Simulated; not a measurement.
# Ho2B4C4, PBE: a self-consistent calculation at fixed positions

Program: an electronic-structure code (development build), plane waves with its own PAW datasets. The cell is disordered. It was generated, and needn't be a real material.

## Input

Lengths are in Å, energies in eV and positions fractional. Keys for the starting density, mixing and convergence are left out.

```yaml
crystal:
  lattice:
    - [4.202026, 0.005713, 0.149266]
    - [-0.562155, 5.682147, -0.162885]
    - [0.183816, -0.194991, 4.471879]
  atoms:
    - { symbol: Ho, position: [0.563408, 0.456441, 0.382061] }
    - { symbol: Ho, position: [0.670239, 0.835295, 0.915998] }
    - { symbol: B, position: [0.081763, 0.667831, 0.551254] }
    - { symbol: B, position: [0.481114, 0.041358, 0.506261] }
    - { symbol: B, position: [0.541048, 0.245704, 0.875672] }
    - { symbol: B, position: [0.905019, 0.44558, 0.808459] }
    - { symbol: C, position: [0.881522, 0.117869, 0.305183] }
    - { symbol: C, position: [0.18617, 0.038009, 0.040221] }
    - { symbol: C, position: [0.10036, 0.329276, 0.091671] }
    - { symbol: C, position: [0.171544, 0.22216, 0.701978] }
kpoints:
  mp_grid: { grid: [4, 3, 4], shift: [0.0, 0.0, 0.5] }
magnetization:
  spin_polarized: false
scf:
  occupations: { method: fermi_dirac }
  lower_state_search: "off"
hamiltonian:
  pseudopotentials: { kind: paw }
  xc: pbe
basis:
  ecutwfc: 420
```

## Result

- Free energy: -24248.1517 eV per cell, -2424.8152 eV per atom (its zero depends on the PAW datasets)
- Energy extrapolated to zero smearing: -24247.6183 eV per cell
- Valence electrons: 70
- k-points at the start of the run: 24
- Spin: not polarised

Electrons near each atom are the smooth valence density's integral over a sphere (radii in Å: Ho 1.40, B 1.15, C 1.06). The spheres may overlap, only waves up to 11 Å⁻¹ are summed, and the values aren't ionic charges.

| Atom | Electrons |
|---|---|
| Ho 1 | 19.40 |
| Ho 2 | 19.28 |
| B 3 | 2.56 |
| B 4 | 2.71 |
| B 5 | 3.08 |
| B 6 | 3.19 |
| C 7 | 3.70 |
| C 8 | 3.76 |
| C 9 | 3.89 |
| C 10 | 3.82 |

Long-wave Fourier components of the smooth valence density, as its integral over the cell times exp(-iG·r), in electrons:

| h k l | d, Å | Re | Im |
|---|---|---|---|
| 0 1 0 | 5.671 | -4.52 | -0.38 |
| 0 0 1 | 4.456 | 3.79 | -1.08 |
| 1 0 0 | 4.174 | -16.2 | 16.1 |
| 0 1 -1 | 3.627 | 25.6 | -0.02 |
| 1 -1 0 | 3.521 | 18.7 | 3.89 |
| 0 1 1 | 3.392 | 7.83 | 21.0 |
| 1 1 0 | 3.222 | -3.37 | -4.07 |
| 1 0 1 | 3.158 | 3.71 | 8.71 |
| 1 0 -1 | 2.946 | 5.88 | 0.81 |
| 1 -1 1 | 2.910 | -7.48 | 11.0 |
| 0 2 0 | 2.836 | 4.17 | 15.6 |
| 1 -1 -1 | 2.636 | 7.49 | 17.7 |
| 1 1 1 | 2.629 | -21.1 | -18.6 |
| 1 1 -1 | 2.593 | -18.7 | 15.9 |

This state isn't known to be the ground state.
